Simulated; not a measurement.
# YbB2Pd3, PBE: a self-consistent calculation at fixed positions

Program: an electronic-structure code (development build), plane waves with its own PAW datasets. The cell is a known structure type with other elements put in, then strained and with its atoms displaced. It was generated, and needn't be a real material.

## Input

Lengths are in Å, energies in eV and positions fractional. Keys for the starting density, mixing and convergence are left out.

```yaml
crystal:
  lattice:
    - [2.774212, 4.766726, 0.026686]
    - [-2.744155, 4.749372, 0.032005]
    - [-0.002928, 0.018657, 3.023421]
  atoms:
    - { symbol: Yb, position: [0.01573, 0.048825, 0.894331] }
    - { symbol: B, position: [0.351884, 0.272674, 0.982546] }
    - { symbol: B, position: [0.64849, 0.658491, 0.057083] }
    - { symbol: Pd, position: [0.50382, 0.50829, 0.548174] }
    - { symbol: Pd, position: [0.451902, 0.991089, 0.451447] }
    - { symbol: Pd, position: [0.982149, 0.487689, 0.543252] }
kpoints:
  mp_grid: { grid: [4, 4, 6], shift: [0.0, 0.5, 0.5] }
magnetization:
  spin_polarized: false
scf:
  occupations: { method: fermi_dirac }
  lower_state_search: "off"
hamiltonian:
  pseudopotentials: { kind: paw }
  xc: pbe
basis:
  ecutwfc: 420
```

## Result

- Free energy: -35025.3987 eV per cell, -5837.5664 eV per atom (its zero depends on the PAW datasets)
- Energy extrapolated to zero smearing: -35025.3214 eV per cell
- Valence electrons: 84
- k-points at the start of the run: 48
- Spin: not polarised

Electrons near each atom are the smooth valence density's integral over a sphere (radii in Å: Yb 1.40, B 1.15, Pd 1.40). The spheres may overlap, only waves up to 11 Å⁻¹ are summed, and the values aren't ionic charges.

| Atom | Electrons |
|---|---|
| Yb 1 | 22.35 |
| B 2 | 3.03 |
| B 3 | 3.25 |
| Pd 4 | 17.81 |
| Pd 5 | 18.09 |
| Pd 6 | 17.74 |

Long-wave Fourier components of the smooth valence density, as its integral over the cell times exp(-iG·r), in electrons:

| h k l | d, Å | Re | Im |
|---|---|---|---|
| 1 0 0 | 4.787 | 3.08 | -4.43 |
| 0 1 0 | 4.761 | 2.74 | -6.00 |
| 1 1 0 | 4.758 | 2.41 | -17.7 |
| 0 0 1 | 3.023 | -17.8 | 13.0 |
| 1 -1 0 | 2.759 | 6.85 | -0.02 |
| 2 1 0 | 2.757 | 3.22 | -2.58 |
| 1 2 0 | 2.742 | 3.53 | -9.30 |
| 1 1 1 | 2.566 | 21.5 | 12.9 |
| 1 0 1 | 2.561 | 19.6 | 12.2 |
| 0 1 1 | 2.561 | 23.6 | -3.84 |
| 1 0 -1 | 2.551 | 19.5 | -11.5 |
| 0 1 -1 | 2.543 | 16.6 | -4.09 |
| 1 1 -1 | 2.538 | 15.6 | -10.4 |
| 2 0 0 | 2.393 | 39.3 | 4.12 |

This state isn't known to be the ground state.
